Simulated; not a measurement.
# Pd2F4, PBE +U: a self-consistent calculation at fixed positions

Program: an electronic-structure code (development build), plane waves with its own PAW datasets. The cell is a known structure type with other elements put in, at an estimated volume. It was generated, and needn't be a real material.

## Input

Lengths are in Å, energies in eV and positions fractional. Keys for the starting density, mixing and convergence are left out.

```yaml
crystal:
  lattice:
    - [5.04505855, 0.0, 0.0]
    - [0.0, 5.04505855, 0.0]
    - [0.0, 0.0, 3.3163777]
  atoms:
    - { symbol: Pd, position: [0.0, 0.0, 0.0], spin: 2.0 }
    - { symbol: Pd, position: [0.5, 0.5, 0.5], spin: 2.0 }
    - { symbol: F, position: [0.304, 0.304, 0.0] }
    - { symbol: F, position: [0.696, 0.696, 0.0] }
    - { symbol: F, position: [0.804, 0.196, 0.5] }
    - { symbol: F, position: [0.196, 0.804, 0.5] }
kpoints:
  mp_grid: { grid: [4, 4, 5], shift: [0.0, 0.0, 0.5] }
magnetization:
  spin_polarized: true
scf:
  occupations: { method: fermi_dirac }
hamiltonian:
  pseudopotentials: { kind: paw }
  xc: pbe
  hubbard:
    projectors: all-electron-ortho-atomic
    sites: [{ species: Pd, l: d, u_eff: 3.28 }]
basis:
  ecutwfc: 420
```

## Result

- Free energy: -17172.9715 eV per cell, -2862.1619 eV per atom (its zero depends on the PAW datasets)
- Energy extrapolated to zero smearing: -17172.9715 eV per cell
- Valence electrons: 64
- k-points at the start of the run: 42 (the crystal's symmetry wasn't imposed)
- Spin: collinear
- Total spin moment of the cell: about 0.0 μB

Electrons near each atom are the smooth valence density's integral over a sphere (radii in Å: Pd 1.40, F 0.96). The spheres may overlap, only waves up to 11 Å⁻¹ are summed, and the values aren't ionic charges. The spin moments are the program's own, from other spheres that don't overlap.

| Atom | Electrons | Spin moment, μB |
|---|---|---|
| Pd 1 | 16.92 | -1.35 |
| Pd 2 | 16.92 | 1.35 |
| F 3 | 6.69 | 0.07 |
| F 4 | 6.69 | 0.07 |
| F 5 | 6.69 | -0.07 |
| F 6 | 6.69 | -0.07 |

Long-wave Fourier components of the smooth valence density, as its integral over the cell times exp(-iG·r), in electrons:

| h k l | d, Å | Re | Im |
|---|---|---|---|
| 1 1 0 | 3.567 | 28.3 | 0.00 |
| 1 -1 0 | 3.567 | 28.3 | 0.00 |
| 0 1 1 | 2.771 | 14.7 | 0.00 |
| 0 1 -1 | 2.771 | 14.7 | 0.00 |
| 1 0 1 | 2.771 | 14.7 | 0.00 |
| 1 0 -1 | 2.771 | 14.7 | 0.00 |
| 0 2 0 | 2.522 | 4.61 | 0.00 |
| 2 0 0 | 2.522 | 4.61 | 0.00 |
| 1 1 1 | 2.429 | -16.9 | 0.00 |
| 1 1 -1 | 2.429 | -16.9 | 0.00 |
| 1 -1 1 | 2.429 | 16.9 | 0.00 |
| 1 -1 -1 | 2.429 | 16.9 | 0.00 |
| 1 2 0 | 2.256 | 10.6 | 0.00 |
| 1 -2 0 | 2.256 | -10.6 | 0.00 |

This state isn't known to be the ground state.
